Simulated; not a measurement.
# Al, r2SCAN: a self-consistent calculation at fixed positions

Program: an electronic-structure code (development build), plane waves with its own PAW datasets. The cell is a known structure type with other elements put in, at an estimated volume. It was generated, and needn't be a real material.

## Input

Lengths are in Å, energies in eV and positions fractional. Keys for the starting density, mixing and convergence are left out.

```yaml
crystal:
  lattice:
    - [0.0, 1.913407, 1.913407]
    - [1.913407, 0.0, 1.913407]
    - [1.913407, 1.913407, 0.0]
  atoms:
    - { symbol: Al, position: [0.0, 0.0, 0.0] }
kpoints:
  mp_grid: { grid: [8, 8, 8], shift: [0.0, 0.0, 0.0] }
magnetization:
  spin_polarized: false
scf:
  occupations: { method: fermi_dirac }
  lower_state_search: "off"
hamiltonian:
  pseudopotentials: { kind: paw }
  xc: r2scan
basis:
  ecutwfc: 500
```

## Result

- Free energy: -540.3237 eV per cell, -540.3237 eV per atom (its zero depends on the PAW datasets)
- Energy extrapolated to zero smearing: -540.3168 eV per cell
- Valence electrons: 3
- k-points at the start of the run: 29
- Spin: not polarised

Electrons near each atom are the smooth valence density's integral over a sphere (radii in Å: Al 1.40). The spheres may overlap, only waves up to 11 Å⁻¹ are summed, and the values aren't ionic charges.

| Atom | Electrons |
|---|---|
| Al 1 | 2.46 |

Long-wave Fourier components of the smooth valence density, as its integral over the cell times exp(-iG·r), in electrons:

| h k l | d, Å | Re | Im |
|---|---|---|---|
| 0 0 1 | 2.209 | -0.07 | 0.00 |
| 0 1 0 | 2.209 | -0.07 | 0.00 |
| 1 0 0 | 2.209 | -0.07 | 0.00 |
| 1 1 1 | 2.209 | -0.07 | 0.00 |
| 0 1 1 | 1.913 | -0.19 | 0.00 |
| 1 0 1 | 1.913 | -0.19 | 0.00 |
| 1 1 0 | 1.913 | -0.19 | 0.00 |
| 0 1 -1 | 1.353 | -0.07 | 0.00 |
| 1 0 -1 | 1.353 | -0.07 | 0.00 |
| 1 1 2 | 1.353 | -0.07 | 0.00 |
| 1 -1 0 | 1.353 | -0.07 | 0.00 |
| 1 2 1 | 1.353 | -0.07 | 0.00 |
| 2 1 1 | 1.353 | -0.07 | 0.00 |
| 1 1 -1 | 1.154 | -0.03 | 0.00 |

This state isn't known to be the ground state.
